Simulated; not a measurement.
# BaNd2NiO7SeBi2, PBEsol: a self-consistent calculation at fixed positions

Program: an electronic-structure code (development build), plane waves with its own PAW datasets. The cell is a stack of two films. It was generated, and needn't be a real material.

## Input

Lengths are in Å, energies in eV and positions fractional. Keys for the starting density, mixing and convergence are left out.

```yaml
crystal:
  lattice:
    - [5.779411, 0.038885, -0.06141]
    - [2.931321, 6.448302, 0.066447]
    - [-0.076004, 0.112352, 6.972194]
  atoms:
    - { symbol: Ba, position: [0.561503, 0.066547, 0.413415] }
    - { symbol: Nd, position: [0.915905, 0.422765, 0.480724] }
    - { symbol: Nd, position: [0.256314, 0.714826, 0.273535] }
    - { symbol: Ni, position: [0.013787, 0.148881, 0.144446] }
    - { symbol: O, position: [0.876341, 0.931333, 0.046091] }
    - { symbol: O, position: [0.378762, 0.929558, 0.041916] }
    - { symbol: O, position: [0.123499, 0.391006, 0.208319] }
    - { symbol: O, position: [0.682276, 0.41746, 0.20525] }
    - { symbol: O, position: [0.056279, 0.092407, 0.384763] }
    - { symbol: Se, position: [0.663127, 0.63233, 0.890093] }
    - { symbol: Bi, position: [0.028413, 0.890916, 0.847067] }
    - { symbol: Bi, position: [0.315075, 0.332163, 0.918296] }
    - { symbol: O, position: [0.418755, 0.631317, 0.682524] }
    - { symbol: O, position: [0.912593, 0.62933, 0.687054] }
kpoints:
  mp_grid: { grid: [4, 3, 3], shift: [0.5, 0.0, 0.0] }
magnetization:
  spin_polarized: false
scf:
  occupations: { method: cold, width: 0.0243 }
  lower_state_search: "off"
hamiltonian:
  pseudopotentials: { kind: paw }
  xc: pbesol
basis:
  ecutwfc: 420
```

## Result

- Free energy: -59964.2333 eV per cell, -4283.1595 eV per atom (its zero depends on the PAW datasets)
- Energy extrapolated to zero smearing: -59964.2314 eV per cell
- Valence electrons: 144
- k-points at the start of the run: 18
- Spin: not polarised

Electrons near each atom are the smooth valence density's integral over a sphere (radii in Å: Ba 1.40, Nd 1.40, Ni 1.38, O 0.95, Se 1.40, Bi 1.40). The spheres may overlap, only waves up to 11 Å⁻¹ are summed, and the values aren't ionic charges.

| Atom | Electrons |
|---|---|
| Ba 1 | 7.34 |
| Nd 2 | 11.85 |
| Nd 3 | 11.49 |
| Ni 4 | 18.34 |
| O 5 | 6.04 |
| O 6 | 5.48 |
| O 7 | 5.59 |
| O 8 | 5.52 |
| O 9 | 5.72 |
| Se 10 | 14.89 |
| Bi 11 | 13.85 |
| Bi 12 | 12.66 |
| O 13 | 5.48 |
| O 14 | 5.64 |

Long-wave Fourier components of the smooth valence density, as its integral over the cell times exp(-iG·r), in electrons:

| h k l | d, Å | Re | Im |
|---|---|---|---|
| 0 0 1 | 6.968 | 25.6 | -11.6 |
| 0 1 0 | 6.426 | -4.12 | 0.38 |
| 1 1 0 | 5.297 | 10.1 | -21.7 |
| 1 0 0 | 5.243 | 25.0 | -5.75 |
| 0 1 1 | 4.800 | -13.8 | -9.82 |
| 0 1 -1 | 4.652 | 33.0 | 14.6 |
| 1 0 -1 | 4.257 | 9.07 | 7.70 |
| 1 1 -1 | 4.231 | 19.0 | 11.1 |
| 1 1 1 | 4.203 | -7.01 | -12.5 |
| 1 0 1 | 4.125 | -9.46 | -17.5 |
| 0 0 2 | 3.484 | -3.75 | 9.27 |
| 1 2 0 | 3.464 | 13.1 | 18.6 |
| 1 -1 0 | 3.419 | 20.1 | 5.29 |
| 0 2 0 | 3.213 | 3.12 | -6.72 |

This state isn't known to be the ground state.
